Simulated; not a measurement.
# GeCs2Te6Na, a composed functional: a self-consistent calculation at fixed positions

Program: an electronic-structure code (development build), plane waves with its own PAW datasets. The cell is a known structure type with other elements put in, at an estimated volume. It was generated, and needn't be a real material.

## Input

Lengths are in Å, energies in eV and positions fractional. Keys for the starting density, mixing and convergence are left out.

```yaml
crystal:
  lattice:
    - [0.0, 5.39109, 5.39109]
    - [5.39109, 0.0, 5.39109]
    - [5.39109, 5.39109, 0.0]
  atoms:
    - { symbol: Ge, position: [0.5, 0.5, 0.5] }
    - { symbol: Cs, position: [0.25, 0.25, 0.25] }
    - { symbol: Cs, position: [0.75, 0.75, 0.75] }
    - { symbol: Te, position: [0.73859, 0.26141, 0.26141] }
    - { symbol: Te, position: [0.26141, 0.73859, 0.26141] }
    - { symbol: Te, position: [0.26141, 0.73859, 0.73859] }
    - { symbol: Te, position: [0.73859, 0.26141, 0.73859] }
    - { symbol: Te, position: [0.26141, 0.26141, 0.73859] }
    - { symbol: Te, position: [0.73859, 0.73859, 0.26141] }
    - { symbol: Na, position: [0.0, 0.0, 0.0] }
kpoints:
  mp_grid: { grid: [3, 3, 3], shift: [0.0, 0.0, 0.0] }
magnetization:
  spin_polarized: false
scf:
  occupations: { method: methfessel_paxton, width: 0.0102 }
  lower_state_search: "off"
hamiltonian:
  pseudopotentials: { kind: paw }
  xc: { exchange: rpw86, correlation: lyp }
basis:
  ecutwfc: 420
```

## Result

- Free energy: -59429.2235 eV per cell, -5942.9223 eV per atom (its zero depends on the PAW datasets)
- Energy extrapolated to zero smearing: -59429.2233 eV per cell
- Valence electrons: 137
- k-points at the start of the run: 4
- Spin: not polarised

Electrons near each atom are the smooth valence density's integral over a sphere (radii in Å: Ge 1.40, Cs 1.40, Te 1.40, Na 1.40). The spheres may overlap, only waves up to 11 Å⁻¹ are summed, and the values aren't ionic charges.

| Atom | Electrons |
|---|---|
| Ge 1 | 13.37 |
| Cs 2 | 6.68 |
| Cs 3 | 6.68 |
| Te 4 | 14.17 |
| Te 5 | 14.17 |
| Te 6 | 14.17 |
| Te 7 | 14.17 |
| Te 8 | 14.17 |
| Te 9 | 14.17 |
| Na 10 | 8.56 |

Long-wave Fourier components of the smooth valence density, as its integral over the cell times exp(-iG·r), in electrons:

| h k l | d, Å | Re | Im |
|---|---|---|---|
| 0 0 1 | 6.225 | -10.3 | 0.00 |
| 0 1 0 | 6.225 | -10.3 | 0.00 |
| 1 0 0 | 6.225 | -10.3 | 0.00 |
| 1 1 1 | 6.225 | -10.3 | 0.00 |
| 0 1 1 | 5.391 | 34.5 | 0.00 |
| 1 0 1 | 5.391 | 34.5 | 0.00 |
| 1 1 0 | 5.391 | 34.5 | 0.00 |
| 0 1 -1 | 3.812 | 4.70 | 0.00 |
| 1 0 -1 | 3.812 | 4.70 | 0.00 |
| 1 1 2 | 3.812 | 4.70 | 0.00 |
| 1 2 1 | 3.812 | 4.70 | 0.00 |
| 1 -1 0 | 3.812 | 4.70 | 0.00 |
| 2 1 1 | 3.812 | 4.70 | 0.00 |
| 1 1 -1 | 3.251 | -1.88 | 0.00 |

This state isn't known to be the ground state.
